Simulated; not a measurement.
# Sm2Cu10, PBE: a self-consistent calculation at fixed positions

Program: an electronic-structure code (development build), plane waves with its own PAW datasets. The cell matches entry 1524505 of the Crystallography Open Database, at 1.000 times its volume per atom.

## Input

Lengths are in Å, energies in eV and positions fractional. Keys for the starting density, mixing and convergence are left out.

```yaml
crystal:
  lattice:
    - [5.0742497, 0.0, 4.09920172]
    - [-2.53712485, 4.39442624, 0.0]
    - [5.0742497, 0.0, -4.09920172]
  atoms:
    - { symbol: Sm, position: [0.0, 0.0, 0.0] }
    - { symbol: Sm, position: [0.5, 0.0, 0.5] }
    - { symbol: Cu, position: [0.16665, 0.6667, 0.16665] }
    - { symbol: Cu, position: [0.66665, 0.6667, 0.66665] }
    - { symbol: Cu, position: [0.3333, 0.3333, 0.3333] }
    - { symbol: Cu, position: [0.8333, 0.3333, 0.8333] }
    - { symbol: Cu, position: [0.0, 0.0, 0.5] }
    - { symbol: Cu, position: [0.5, 0.0, 0.0] }
    - { symbol: Cu, position: [0.0, 0.5, 0.5] }
    - { symbol: Cu, position: [0.5, 0.5, 0.0] }
    - { symbol: Cu, position: [0.25, 0.5, 0.75] }
    - { symbol: Cu, position: [0.75, 0.5, 0.25] }
kpoints:
  mp_grid: { grid: [3, 4, 3], shift: [0.0, 0.5, 0.0] }
magnetization:
  spin_polarized: true
scf:
  occupations: { method: fermi_dirac }
hamiltonian:
  pseudopotentials: { kind: paw }
  xc: pbe
basis:
  ecutwfc: 420
```

## Result

- Free energy: -82742.6656 eV per cell, -6895.2221 eV per atom (its zero depends on the PAW datasets)
- Energy extrapolated to zero smearing: -82742.3709 eV per cell
- Valence electrons: 222
- k-points at the start of the run: 12
- Spin: collinear

Electrons near each atom are the smooth valence density's integral over a sphere (radii in Å: Sm 1.40, Cu 1.40). The spheres may overlap, only waves up to 11 Å⁻¹ are summed, and the values aren't ionic charges. The spin moments are the program's own, from other spheres that don't overlap.

| Atom | Electrons | Spin moment, μB |
|---|---|---|
| Sm 1 | 13.83 | 5.53 |
| Sm 2 | 13.83 | 5.53 |
| Cu 3 | 18.71 | 0.01 |
| Cu 4 | 18.71 | 0.01 |
| Cu 5 | 18.71 | 0.01 |
| Cu 6 | 18.71 | 0.01 |
| Cu 7 | 18.76 | 0.02 |
| Cu 8 | 18.76 | 0.02 |
| Cu 9 | 18.76 | 0.02 |
| Cu 10 | 18.76 | 0.02 |
| Cu 11 | 18.76 | 0.02 |
| Cu 12 | 18.76 | 0.02 |

Long-wave Fourier components of the smooth valence density, as its integral over the cell times exp(-iG·r), in electrons:

| h k l | d, Å | Re | Im |
|---|---|---|---|
| 1 0 1 | 4.394 | -43.3 | -0.01 |
| 1 -1 1 | 4.394 | -43.3 | -0.01 |
| 0 1 0 | 4.394 | -43.3 | 0.00 |
| 1 0 -1 | 4.099 | -10.2 | 0.00 |
| 0 0 2 | 2.998 | 17.5 | -0.01 |
| 0 1 -2 | 2.998 | 17.5 | 0.01 |
| 2 0 0 | 2.998 | 17.5 | -0.01 |
| 2 -1 0 | 2.998 | 17.5 | -0.01 |
| 1 1 -1 | 2.998 | 17.5 | 0.00 |
| 1 -1 -1 | 2.998 | 17.5 | 0.00 |
| 2 -1 2 | 2.537 | 41.2 | 0.03 |
| 1 1 1 | 2.537 | 41.2 | 0.02 |
| 1 -2 1 | 2.537 | 41.2 | 0.02 |
| 2 0 2 | 2.197 | 60.7 | -0.02 |

This state isn't known to be the ground state. An open f shell has many self-consistent states, and a run often ends in a higher one.
